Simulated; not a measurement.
# V2B2, HSE06: a self-consistent calculation at fixed positions

Program: an electronic-structure code (development build), plane waves with its own PAW datasets. The cell matches entry 2107291 of the Crystallography Open Database, at 1.047 times its volume per atom.

## Input

Lengths are in Å, energies in eV and positions fractional. Keys for the starting density, mixing and convergence are left out.

```yaml
crystal:
  lattice:
    - [1.55460995, 4.08735066, 0.0]
    - [1.55460995, -4.08735066, 0.0]
    - [0.0, 0.0, -3.01954648]
  atoms:
    - { symbol: V, position: [0.1475, 0.8525, 0.75], spin: 2.0 }
    - { symbol: V, position: [0.8525, 0.1475, 0.25], spin: 2.0 }
    - { symbol: B, position: [0.43757, 0.56243, 0.75] }
    - { symbol: B, position: [0.56243, 0.43757, 0.25] }
kpoints:
  mp_grid: { grid: [6, 6, 6], shift: [0, 0, 0] }
magnetization:
  spin_polarized: true
scf:
  occupations: { method: fermi_dirac }
hamiltonian:
  pseudopotentials: { kind: paw }
  xc: hse06
basis:
  ecutwfc: 420
```

## Result

- Free energy: -6137.5605 eV per cell, -1534.3901 eV per atom (its zero depends on the PAW datasets)
- Energy extrapolated to zero smearing: -6137.5482 eV per cell
- Valence electrons: 32
- k-points at the start of the run: 52
- Spin: collinear
- Total spin moment of the cell: about 0.0 μB

Electrons near each atom are the smooth valence density's integral over a sphere (radii in Å: V 1.40, B 1.15). The spheres may overlap, only waves up to 11 Å⁻¹ are summed, and the values aren't ionic charges. The spin moments are the program's own, from other spheres that don't overlap.

| Atom | Electrons | Spin moment, μB |
|---|---|---|
| V 1 | 12.62 | -0.61 |
| V 2 | 12.62 | 0.61 |
| B 3 | 3.25 | -0.01 |
| B 4 | 3.25 | 0.01 |

Long-wave Fourier components of the smooth valence density, as its integral over the cell times exp(-iG·r), in electrons:

| h k l | d, Å | Re | Im |
|---|---|---|---|
| 1 -1 0 | 4.087 | -2.81 | 0.00 |
| 0 1 0 | 2.906 | 7.30 | 0.00 |
| 1 0 0 | 2.906 | 7.30 | 0.00 |
| 1 -1 1 | 2.429 | 11.9 | 0.00 |
| 1 -1 -1 | 2.429 | -11.9 | 0.00 |
| 0 1 1 | 2.094 | -9.91 | 0.00 |
| 0 1 -1 | 2.094 | 9.91 | 0.00 |
| 1 0 1 | 2.094 | 9.91 | 0.00 |
| 1 0 -1 | 2.094 | -9.91 | 0.00 |
| 1 -2 0 | 2.049 | -11.2 | 0.00 |
| 2 -1 0 | 2.049 | -11.2 | 0.00 |
| 2 -2 0 | 2.044 | -9.66 | 0.00 |
| 1 -2 1 | 1.696 | 3.57 | 0.00 |
| 1 -2 -1 | 1.696 | -3.57 | 0.00 |

This state isn't known to be the ground state.
